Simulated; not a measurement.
# In4Se8K4PbAu6O8, r2SCAN: a self-consistent calculation at fixed positions

Program: an electronic-structure code (development build), plane waves with its own PAW datasets. The cell is a stack of two films. It was generated, and needn't be a real material.

## Input

Lengths are in Å, energies in eV and positions fractional. Keys for the starting density, mixing and convergence are left out.

```yaml
crystal:
  lattice:
    - [6.929082, -0.010165, 0.102837]
    - [-3.314284, 5.946853, -0.064969]
    - [0.270633, -0.04767, 18.466576]
  atoms:
    - { symbol: In, position: [0.915295, 0.785184, 0.065634] }
    - { symbol: In, position: [0.414402, 0.303598, 0.365544] }
    - { symbol: In, position: [0.40612, 0.25575, 0.051799] }
    - { symbol: In, position: [0.904106, 0.78242, 0.36501] }
    - { symbol: Se, position: [0.6491, 0.520273, 0.166107] }
    - { symbol: Se, position: [0.171562, 0.054806, 0.477733] }
    - { symbol: Se, position: [0.32563, 0.854024, 0.056233] }
    - { symbol: Se, position: [0.824505, 0.333098, 0.367261] }
    - { symbol: Se, position: [0.171764, 0.038766, 0.254467] }
    - { symbol: Se, position: [0.645873, 0.521294, 0.562774] }
    - { symbol: Se, position: [0.968783, 0.203385, 0.057924] }
    - { symbol: Se, position: [0.502044, 0.74141, 0.370668] }
    - { symbol: K, position: [0.154824, 0.515768, 0.205187] }
    - { symbol: K, position: [0.639377, 0.024528, 0.532339] }
    - { symbol: K, position: [0.666076, 0.021734, 0.210301] }
    - { symbol: K, position: [0.154436, 0.522743, 0.527593] }
    - { symbol: Pb, position: [0.855075, 0.244094, 0.742567] }
    - { symbol: Au, position: [0.198429, 0.431524, 0.901449] }
    - { symbol: Au, position: [0.343965, 0.747474, 0.739388] }
    - { symbol: Au, position: [0.836986, 0.731814, 0.738858] }
    - { symbol: Au, position: [0.679908, 0.405242, 0.902304] }
    - { symbol: Au, position: [0.334255, 0.248508, 0.733627] }
    - { symbol: Au, position: [0.679618, 0.900652, 0.896566] }
    - { symbol: O, position: [0.842365, 0.24391, 0.881568] }
    - { symbol: O, position: [0.233589, 0.427797, 0.784887] }
    - { symbol: O, position: [0.033692, 0.648112, 0.688522] }
    - { symbol: O, position: [0.636485, 0.433541, 0.78575] }
    - { symbol: O, position: [0.462874, 0.05555, 0.688897] }
    - { symbol: O, position: [0.520493, 0.577215, 0.925261] }
    - { symbol: O, position: [0.03969, 0.059624, 0.697549] }
    - { symbol: O, position: [0.661331, 0.866879, 0.789022] }
kpoints:
  mp_grid: { grid: [3, 3, 1], shift: [0.0, 0.0, 0.5] }
magnetization:
  spin_polarized: false
scf:
  occupations: { method: fermi_dirac }
  lower_state_search: "off"
hamiltonian:
  pseudopotentials: { kind: paw }
  xc: r2scan
total_charge: -1
basis:
  ecutwfc: 500
```

## Result

- Free energy: -167879.3228 eV per cell, -5415.4620 eV per atom (its zero depends on the PAW datasets)
- Energy extrapolated to zero smearing: -167879.1237 eV per cell
- Valence electrons: 393
- k-points at the start of the run: 5
- Spin: not polarised

Electrons near each atom are the smooth valence density's integral over a sphere (radii in Å: In 1.40, Se 1.40, K 1.40, Pb 1.40, Au 1.40, O 0.95). The spheres may overlap, only waves up to 11 Å⁻¹ are summed, and the values aren't ionic charges.

| Atom | Electrons |
|---|---|
| In 1 | 11.35 |
| In 2 | 11.33 |
| In 3 | 11.31 |
| In 4 | 11.30 |
| Se 5 | 15.00 |
| Se 6 | 14.93 |
| Se 7 | 15.02 |
| Se 8 | 14.95 |
| Se 9 | 15.01 |
| Se 10 | 14.81 |
| Se 11 | 14.93 |
| Se 12 | 14.99 |
| K 13 | 7.82 |
| K 14 | 7.80 |
| K 15 | 7.83 |
| K 16 | 7.81 |
| Pb 17 | 11.91 |
| Au 18 | 17.88 |
| Au 19 | 17.86 |
| Au 20 | 18.16 |
| Au 21 | 18.07 |
| Au 22 | 18.27 |
| Au 23 | 18.07 |
| O 24 | 5.70 |
| O 25 | 5.73 |
| O 26 | 5.60 |
| O 27 | 5.66 |
| O 28 | 5.58 |
| O 29 | 5.72 |
| O 30 | 5.66 |
| O 31 | 5.70 |

Long-wave Fourier components of the smooth valence density, as its integral over the cell times exp(-iG·r), in electrons:

| h k l | d, Å | Re | Im |
|---|---|---|---|
| 0 0 1 | 18.460 | 27.2 | 41.6 |
| 0 0 2 | 9.230 | -34.4 | 32.6 |
| 0 0 3 | 6.153 | 9.11 | -58.1 |
| 1 0 0 | 6.046 | -18.2 | 15.2 |
| 0 1 0 | 5.942 | -16.5 | -9.97 |
| 1 -1 0 | 5.922 | 34.0 | -6.25 |
| 1 0 1 | 5.786 | -10.5 | -2.55 |
| 1 0 -1 | 5.707 | 6.70 | 18.2 |
| 1 -1 1 | 5.685 | -24.9 | 19.7 |
| 0 1 -1 | 5.665 | -7.33 | 10.7 |
| 0 1 1 | 5.648 | -9.24 | -26.8 |
| 1 -1 -1 | 5.594 | 17.4 | 28.0 |
| 1 0 2 | 5.112 | -22.2 | -12.2 |
| 1 -1 2 | 5.049 | -36.3 | 5.68 |

This state isn't known to be the ground state.
